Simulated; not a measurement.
# PrF3O3H3, r2SCAN: a self-consistent calculation at fixed positions

Program: an electronic-structure code (development build), plane waves with its own PAW datasets. The system is an isolated atom, molecule or cluster in a periodic box.

## Input

Lengths are in Å, energies in eV and positions fractional. Keys for the starting density, mixing and convergence are left out.

```yaml
crystal:
  lattice:
    - [12.351356, 0.0, 0.0]
    - [0.0, 13.542963, 0.0]
    - [0.0, 0.0, 12.564216]
  atoms:
    - { symbol: Pr, position: [0.521914634, 0.529223435, 0.504112819] }
    - { symbol: F, position: [0.4018268, 0.481686085, 0.640104297] }
    - { symbol: F, position: [0.449358144, 0.698403528, 0.511755488] }
    - { symbol: F, position: [0.648801715, 0.577644839, 0.359605079] }
    - { symbol: O, position: [0.606438649, 0.341553933, 0.490652304] }
    - { symbol: H, position: [0.560100065, 0.301596472, 0.446392152] }
    - { symbol: O, position: [0.374044461, 0.484158557, 0.350997356] }
    - { symbol: H, position: [0.330693252, 0.539899112, 0.325090719] }
    - { symbol: O, position: [0.668655587, 0.572123698, 0.643354699] }
    - { symbol: H, position: [0.669306748, 0.639241177, 0.674909281] }
kpoints:
  mp_grid: { grid: [1, 1, 1], shift: [0.0, 0.0, 0.0] }
magnetization:
  spin_polarized: false
scf:
  occupations: { method: fermi_dirac }
  lower_state_search: standard
hamiltonian:
  pseudopotentials: { kind: paw }
  xc: r2scan
basis:
  ecutwfc: 500
```

## Result

- Free energy: -11125.4225 eV per cell, -1112.5423 eV per atom (its zero depends on the PAW datasets)
- Energy extrapolated to zero smearing: -11125.2141 eV per cell
- Valence electrons: 55
- k-points at the start of the run: 1
- Spin: not polarised

Electrons near each atom are the smooth valence density's integral over a sphere (radii in Å: Pr 1.40, F 0.96, O 0.95, H 0.66). The spheres may overlap, only waves up to 11 Å⁻¹ are summed, and the values aren't ionic charges.

| Atom | Electrons |
|---|---|
| Pr 1 | 9.96 |
| F 2 | 6.57 |
| F 3 | 6.56 |
| F 4 | 6.54 |
| O 5 | 5.60 |
| H 6 | 1.06 |
| O 7 | 5.60 |
| H 8 | 1.01 |
| O 9 | 5.60 |
| H 10 | 0.98 |

Long-wave Fourier components of the smooth valence density, as its integral over the cell times exp(-iG·r), in electrons:

| h k l | d, Å | Re | Im |
|---|---|---|---|
| 0 1 0 | 13.543 | -43.5 | 8.37 |
| 0 0 1 | 12.564 | -42.6 | 0.08 |
| 1 0 0 | 12.351 | -41.7 | 6.02 |
| 0 1 1 | 9.211 | 31.6 | -6.15 |
| 0 1 -1 | 9.211 | 33.1 | -6.19 |
| 1 1 0 | 9.126 | 31.4 | -10.4 |
| 1 -1 0 | 9.126 | 33.3 | 2.13 |
| 1 0 1 | 8.808 | 32.9 | -5.36 |
| 1 0 -1 | 8.808 | 34.3 | -4.63 |
| 1 1 1 | 7.384 | -25.1 | 8.78 |
| 1 1 -1 | 7.384 | -27.6 | 8.90 |
| 1 -1 1 | 7.384 | -23.2 | -0.81 |
| 1 -1 -1 | 7.384 | -24.1 | -2.17 |
| 0 2 0 | 6.771 | 21.3 | -10.5 |

This state isn't known to be the ground state.
